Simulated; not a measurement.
# Pr2Ni2AlC, r2SCAN: a self-consistent calculation at fixed positions

Program: an electronic-structure code (development build), plane waves with its own PAW datasets. The cell is a known structure type with other elements put in, then strained and with its atoms displaced. It was generated, and needn't be a real material.

## Input

Lengths are in Å, energies in eV and positions fractional. Keys for the starting density, mixing and convergence are left out.

```yaml
crystal:
  lattice:
    - [-2.140081, 3.080246, 4.450919]
    - [4.250063, -0.012756, -0.005233]
    - [2.121189, 3.163366, -4.517213]
  atoms:
    - { symbol: Pr, position: [0.235582, 0.747374, 0.828065] }
    - { symbol: Pr, position: [0.816541, 0.250542, 0.240581] }
    - { symbol: Ni, position: [0.300381, 0.010706, 0.2927] }
    - { symbol: Ni, position: [0.71973, 0.025701, 0.709817] }
    - { symbol: Al, position: [0.495839, 0.546933, 0.521545] }
    - { symbol: C, position: [0.046055, 0.057788, 0.982754] }
kpoints:
  mp_grid: { grid: [4, 5, 4], shift: [0.5, 0.5, 0.5] }
magnetization:
  spin_polarized: false
scf:
  occupations: { method: cold, width: 0.0369 }
  lower_state_search: standard
hamiltonian:
  pseudopotentials: { kind: paw }
  xc: r2scan
basis:
  ecutwfc: 500
```

## Result

- Free energy: -26378.7264 eV per cell, -4396.4544 eV per atom (its zero depends on the PAW datasets)
- Energy extrapolated to zero smearing: -26378.7274 eV per cell
- Valence electrons: 69
- k-points at the start of the run: 40
- Spin: not polarised

Electrons near each atom are the smooth valence density's integral over a sphere (radii in Å: Pr 1.40, Ni 1.38, Al 1.40, C 1.06). The spheres may overlap, only waves up to 11 Å⁻¹ are summed, and the values aren't ionic charges.

| Atom | Electrons |
|---|---|
| Pr 1 | 10.38 |
| Pr 2 | 10.34 |
| Ni 3 | 18.12 |
| Ni 4 | 17.99 |
| Al 5 | 2.20 |
| C 6 | 3.79 |

Long-wave Fourier components of the smooth valence density, as its integral over the cell times exp(-iG·r), in electrons:

| h k l | d, Å | Re | Im |
|---|---|---|---|
| 0 0 1 | 5.174 | -1.85 | -0.38 |
| 1 0 0 | 5.072 | -2.06 | -1.31 |
| 1 0 -1 | 4.481 | 21.3 | -3.56 |
| 1 -1 -1 | 3.844 | 24.6 | 0.80 |
| 0 1 0 | 3.836 | 31.5 | -4.13 |
| 1 -1 0 | 3.523 | -18.1 | 2.31 |
| 0 1 1 | 3.503 | -15.4 | 2.34 |
| 1 0 1 | 3.121 | -10.1 | -3.19 |
| 0 1 -1 | 2.783 | 3.63 | 1.85 |
| 1 -1 -2 | 2.779 | 3.36 | 1.26 |
| 2 -1 -1 | 2.756 | 1.65 | -1.29 |
| 1 1 0 | 2.741 | 5.93 | -1.92 |
| 1 0 -2 | 2.717 | -11.9 | -2.60 |
| 2 0 -1 | 2.672 | -11.4 | 0.17 |

This state isn't known to be the ground state.
